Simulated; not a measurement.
# Eu3TaO, r2SCAN: a self-consistent calculation at fixed positions

Program: an electronic-structure code (development build), plane waves with its own PAW datasets. The cell is a known structure type with other elements put in, at an estimated volume. It was generated, and needn't be a real material.

## Input

Lengths are in Å, energies in eV and positions fractional. Keys for the starting density, mixing and convergence are left out.

```yaml
crystal:
  lattice:
    - [4.963482, 0.0, 0.0]
    - [0.0, 4.963482, 0.0]
    - [0.0, 0.0, 4.963482]
  atoms:
    - { symbol: Eu, position: [0.5, 0.0, 0.0] }
    - { symbol: Eu, position: [0.0, 0.5, 0.0] }
    - { symbol: Eu, position: [0.0, 0.0, 0.5] }
    - { symbol: Ta, position: [0.5, 0.5, 0.5] }
    - { symbol: O, position: [0.0, 0.0, 0.0] }
kpoints:
  mp_grid: { grid: [4, 4, 4], shift: [0.5, 0.5, 0.5] }
magnetization:
  spin_polarized: false
scf:
  occupations: { method: fermi_dirac }
  lower_state_search: standard
hamiltonian:
  pseudopotentials: { kind: paw }
  xc: r2scan
basis:
  ecutwfc: 500
```

## Result

- Free energy: -36832.7770 eV per cell, -7366.5554 eV per atom (its zero depends on the PAW datasets)
- Energy extrapolated to zero smearing: -36832.6192 eV per cell
- Valence electrons: 70
- k-points at the start of the run: 32 (the crystal's symmetry wasn't imposed)
- Spin: not polarised

Electrons near each atom are the smooth valence density's integral over a sphere (radii in Å: Eu 1.40, Ta 1.40, O 0.95). The spheres may overlap, only waves up to 11 Å⁻¹ are summed, and the values aren't ionic charges.

| Atom | Electrons |
|---|---|
| Eu 1 | 14.75 |
| Eu 2 | 14.75 |
| Eu 3 | 14.75 |
| Ta 4 | 10.83 |
| O 5 | 5.70 |

Long-wave Fourier components of the smooth valence density, as its integral over the cell times exp(-iG·r), in electrons:

| h k l | d, Å | Re | Im |
|---|---|---|---|
| 0 0 1 | 4.963 | 8.77 | 0.00 |
| 0 1 0 | 4.963 | 8.77 | 0.00 |
| 1 0 0 | 4.963 | 8.77 | 0.00 |
| 0 1 1 | 3.510 | 1.61 | 0.00 |
| 0 1 -1 | 3.510 | 1.61 | 0.00 |
| 1 0 1 | 3.510 | 1.61 | 0.00 |
| 1 0 -1 | 3.510 | 1.61 | 0.00 |
| 1 1 0 | 3.510 | 1.61 | 0.00 |
| 1 -1 0 | 3.510 | 1.61 | 0.00 |
| 1 1 1 | 2.866 | -29.1 | 0.00 |
| 1 1 -1 | 2.866 | -29.1 | 0.00 |
| 1 -1 1 | 2.866 | -29.1 | 0.00 |
| 1 -1 -1 | 2.866 | -29.1 | 0.00 |
| 0 0 2 | 2.482 | 32.7 | 0.00 |

This state isn't known to be the ground state.
